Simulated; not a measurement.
# IrMn3NGaAs, a composed functional: a self-consistent calculation at fixed positions

Program: an electronic-structure code (development build), plane waves with its own PAW datasets. The cell is a stack of two films. It was generated, and needn't be a real material.

## Input

Lengths are in Å, energies in eV and positions fractional. Keys for the starting density, mixing and convergence are left out.

```yaml
crystal:
  lattice:
    - [3.874296, 0.010609, 0.0177]
    - [-0.010609, -4.138357, 0.072626]
    - [0.03489, -0.143157, 8.163915]
  atoms:
    - { symbol: Ir, position: [0.5763, 0.477649, 0.357864], spin: 1.0 }
    - { symbol: Mn, position: [0.036758, 0.426177, 0.119701], spin: 4.5 }
    - { symbol: Mn, position: [0.577859, 0.959252, 0.120812], spin: 4.5 }
    - { symbol: Mn, position: [0.138618, 0.947372, 0.388341], spin: 4.5 }
    - { symbol: "N", position: [0.139299, 0.93443, 0.111417], spin: 0.0 }
    - { symbol: Ga, position: [0.065857, 0.689278, 0.861753], spin: 0.0 }
    - { symbol: As, position: [0.046737, 0.232231, 0.659359], spin: 0.0 }
kpoints:
  mp_grid: { grid: [5, 4, 3], shift: [0.0, 0.5, 0.0] }
magnetization:
  spin_polarized: true
scf:
  occupations: { method: fermi_dirac }
hamiltonian:
  pseudopotentials: { kind: paw }
  xc: { exchange: rpbe, correlation: pbe }
basis:
  ecutwfc: 420
```

## Result

- Free energy: -32693.2181 eV per cell, -4670.4597 eV per atom (its zero depends on the PAW datasets)
- Energy extrapolated to zero smearing: -32693.1324 eV per cell
- Valence electrons: 95
- k-points at the start of the run: 30
- Spin: collinear
- Total spin moment of the cell: about 3.8 μB

Electrons near each atom are the smooth valence density's integral over a sphere (radii in Å: Ir 1.40, Mn 1.40, N 1.02, Ga 1.40, As 1.40). The spheres may overlap, only waves up to 11 Å⁻¹ are summed, and the values aren't ionic charges. The spin moments are the program's own, from other spheres that don't overlap.

| Atom | Electrons | Spin moment, μB |
|---|---|---|
| Ir 1 | 15.75 | 0.08 |
| Mn 2 | 14.53 | -2.86 |
| Mn 3 | 15.00 | 2.41 |
| Mn 4 | 14.12 | 3.46 |
| N 5 | 5.03 | -0.05 |
| Ga 6 | 11.94 | 0.02 |
| As 7 | 13.82 | -0.04 |

Long-wave Fourier components of the smooth valence density, as its integral over the cell times exp(-iG·r), in electrons:

| h k l | d, Å | Re | Im |
|---|---|---|---|
| 0 0 1 | 8.160 | 3.80 | -22.6 |
| 0 1 0 | 4.136 | 0.81 | -0.73 |
| 0 0 2 | 4.080 | -5.33 | -4.39 |
| 1 0 0 | 3.874 | 20.7 | -11.0 |
| 0 1 1 | 3.743 | 2.14 | 7.23 |
| 0 1 -1 | 3.638 | -3.91 | 12.2 |
| 1 0 1 | 3.512 | 7.83 | 19.0 |
| 1 0 -1 | 3.488 | -0.65 | -14.5 |
| 0 1 2 | 2.957 | -15.5 | -4.32 |
| 0 1 -2 | 2.855 | 23.4 | 11.2 |
| 1 -1 0 | 2.835 | -5.41 | -1.96 |
| 1 0 2 | 2.822 | 2.56 | -5.88 |
| 1 1 0 | 2.820 | -0.76 | -10.4 |
| 1 0 -2 | 2.797 | -5.93 | 4.18 |

This state isn't known to be the ground state.
